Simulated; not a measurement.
# HgC4F6Cl7As2, a composed functional: a self-consistent calculation at fixed positions

Program: an electronic-structure code (development build), plane waves with its own PAW datasets. The cell is a stack of two films. It was generated, and needn't be a real material.

## Input

Lengths are in Å, energies in eV and positions fractional. Keys for the starting density, mixing and convergence are left out.

```yaml
crystal:
  lattice:
    - [6.591596, 0.063326, -0.008777]
    - [-3.192041, 5.675195, -0.047744]
    - [-0.013941, -0.094883, 10.50345]
  atoms:
    - { symbol: Hg, position: [0.056881, 0.511767, 0.26653] }
    - { symbol: C, position: [0.217897, 0.312804, 0.309416] }
    - { symbol: C, position: [0.899206, 0.708111, 0.245972] }
    - { symbol: F, position: [0.848141, 0.302236, 0.044785] }
    - { symbol: F, position: [0.905522, 0.791002, 0.136088] }
    - { symbol: C, position: [0.315857, 0.252301, 0.228993] }
    - { symbol: C, position: [0.775328, 0.75675, 0.326025] }
    - { symbol: F, position: [0.429743, 0.126429, 0.252485] }
    - { symbol: F, position: [0.666461, 0.878222, 0.308847] }
    - { symbol: F, position: [0.353549, 0.326508, 0.116932] }
    - { symbol: F, position: [0.40015, 0.780357, 0.06519] }
    - { symbol: Cl, position: [0.510706, 0.979561, 0.815056] }
    - { symbol: Cl, position: [0.522863, 0.490416, 0.821844] }
    - { symbol: Cl, position: [0.999935, 0.977009, 0.821567] }
    - { symbol: Cl, position: [0.177568, 0.311554, 0.53228] }
    - { symbol: Cl, position: [0.689419, 0.323512, 0.528912] }
    - { symbol: Cl, position: [0.184851, 0.819965, 0.531303] }
    - { symbol: Cl, position: [0.350839, 0.155652, 0.67344] }
    - { symbol: As, position: [0.019695, 0.488593, 0.815881] }
    - { symbol: As, position: [0.675825, 0.813235, 0.540934] }
kpoints:
  mp_grid: { grid: [3, 3, 2], shift: [0.0, 0.0, 0.5] }
magnetization:
  spin_polarized: false
scf:
  occupations: { method: fermi_dirac, width: 0.0391 }
  lower_state_search: "off"
hamiltonian:
  pseudopotentials: { kind: paw }
  xc: { exchange: slater, correlation: lyp }
basis:
  ecutwfc: 420
```

## Result

- Free energy: -35719.4559 eV per cell, -1785.9728 eV per atom (its zero depends on the PAW datasets)
- Energy extrapolated to zero smearing: -35719.4183 eV per cell
- Valence electrons: 157
- k-points at the start of the run: 9
- Spin: not polarised

Electrons near each atom are the smooth valence density's integral over a sphere (radii in Å: Hg 1.40, C 1.06, F 0.96, Cl 1.28, As 1.40). The spheres may overlap, only waves up to 11 Å⁻¹ are summed, and the values aren't ionic charges.

| Atom | Electrons |
|---|---|
| Hg 1 | 18.74 |
| C 2 | 4.21 |
| C 3 | 5.14 |
| F 4 | 6.44 |
| F 5 | 6.86 |
| C 6 | 5.76 |
| C 7 | 4.75 |
| F 8 | 6.75 |
| F 9 | 6.81 |
| F 10 | 6.87 |
| F 11 | 6.43 |
| Cl 12 | 5.91 |
| Cl 13 | 5.92 |
| Cl 14 | 5.93 |
| Cl 15 | 5.97 |
| Cl 16 | 5.99 |
| Cl 17 | 5.99 |
| Cl 18 | 6.03 |
| As 19 | 13.08 |
| As 20 | 13.27 |

Long-wave Fourier components of the smooth valence density, as its integral over the cell times exp(-iG·r), in electrons:

| h k l | d, Å | Re | Im |
|---|---|---|---|
| 0 0 1 | 10.502 | -6.52 | -16.9 |
| 1 0 0 | 5.776 | 10.2 | -2.57 |
| 0 1 0 | 5.705 | -13.5 | 4.47 |
| 1 -1 0 | 5.639 | -7.34 | 5.00 |
| 0 0 2 | 5.251 | -24.0 | -4.06 |
| 1 0 -1 | 5.085 | 8.54 | 0.60 |
| 0 1 -1 | 5.052 | -12.4 | -14.2 |
| 1 0 1 | 5.037 | 2.65 | -12.8 |
| 1 -1 1 | 4.983 | -9.81 | -3.41 |
| 0 1 1 | 4.975 | -4.18 | 0.74 |
| 1 -1 -1 | 4.954 | -12.1 | -2.88 |
| 1 0 -2 | 3.907 | -11.1 | 2.55 |
| 0 1 -2 | 3.899 | 14.1 | 13.3 |
| 1 0 2 | 3.864 | -18.6 | 24.1 |

This state isn't known to be the ground state.
